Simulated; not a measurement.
# O6Co2Sr4Li2, PBE: a self-consistent calculation at fixed positions

Program: an electronic-structure code (development build), plane waves with its own PAW datasets. The cell is a known structure type with other elements put in, then strained and with its atoms displaced. It was generated, and needn't be a real material.

## Input

Lengths are in Å, energies in eV and positions fractional. Keys for the starting density, mixing and convergence are left out.

```yaml
crystal:
  lattice:
    - [3.747827, 0.006511, 0.008835]
    - [0.006511, 3.763173, 0.002202]
    - [0.032392, 0.008075, 13.889813]
  atoms:
    - { symbol: O, position: [0.253762, 0.23408, 0.064635] }
    - { symbol: O, position: [0.728855, 0.741234, 0.926442] }
    - { symbol: Co, position: [0.251293, 0.266084, 0.214486] }
    - { symbol: Co, position: [0.707948, 0.698725, 0.793937] }
    - { symbol: Sr, position: [0.740047, 0.744921, 0.342011] }
    - { symbol: Sr, position: [0.262915, 0.24044, 0.659933] }
    - { symbol: Sr, position: [0.77282, 0.748589, 0.087786] }
    - { symbol: Sr, position: [0.263298, 0.250913, 0.896219] }
    - { symbol: Li, position: [0.212658, 0.242264, 0.430005] }
    - { symbol: Li, position: [0.767636, 0.788024, 0.589432] }
    - { symbol: O, position: [0.293216, 0.729886, 0.216013] }
    - { symbol: O, position: [0.765331, 0.242911, 0.231046] }
    - { symbol: O, position: [0.756237, 0.250483, 0.768417] }
    - { symbol: O, position: [0.258222, 0.789595, 0.766726] }
kpoints:
  mp_grid: { grid: [5, 5, 2], shift: [0.0, 0.0, 0.0] }
magnetization:
  spin_polarized: false
scf:
  occupations: { method: fermi_dirac }
  lower_state_search: "off"
hamiltonian:
  pseudopotentials: { kind: paw }
  xc: pbe
basis:
  ecutwfc: 420
```

## Result

- Free energy: -28246.7221 eV per cell, -2017.6230 eV per atom (its zero depends on the PAW datasets)
- Energy extrapolated to zero smearing: -28246.5489 eV per cell
- Valence electrons: 116
- k-points at the start of the run: 26
- Spin: not polarised

Electrons near each atom are the smooth valence density's integral over a sphere (radii in Å: O 0.95, Co 1.39, Sr 1.40, Li 1.40). The spheres may overlap, only waves up to 11 Å⁻¹ are summed, and the values aren't ionic charges.

| Atom | Electrons |
|---|---|
| O 1 | 5.61 |
| O 2 | 5.68 |
| Co 3 | 17.74 |
| Co 4 | 18.16 |
| Sr 5 | 8.25 |
| Sr 6 | 8.35 |
| Sr 7 | 8.22 |
| Sr 8 | 8.23 |
| Li 9 | 2.65 |
| Li 10 | 2.67 |
| O 11 | 5.74 |
| O 12 | 5.72 |
| O 13 | 5.77 |
| O 14 | 5.75 |

Long-wave Fourier components of the smooth valence density, as its integral over the cell times exp(-iG·r), in electrons:

| h k l | d, Å | Re | Im |
|---|---|---|---|
| 0 0 1 | 13.890 | 22.7 | 1.32 |
| 0 0 2 | 6.945 | -40.4 | 0.98 |
| 0 0 3 | 4.630 | -15.6 | 0.30 |
| 0 1 0 | 3.763 | -4.06 | -0.88 |
| 1 0 0 | 3.748 | -5.23 | -0.38 |
| 0 1 1 | 3.633 | -17.4 | 0.35 |
| 0 1 -1 | 3.631 | 13.7 | 2.13 |
| 1 0 1 | 3.623 | -17.5 | -3.34 |
| 1 0 -1 | 3.614 | 13.9 | 4.01 |
| 0 0 4 | 3.472 | 12.7 | -1.17 |
| 0 1 2 | 3.310 | -10.7 | -0.57 |
| 0 1 -2 | 3.307 | 19.2 | 4.38 |
| 1 0 2 | 3.305 | -12.8 | -1.75 |
| 1 0 -2 | 3.292 | 21.2 | 3.52 |

This state isn't known to be the ground state.
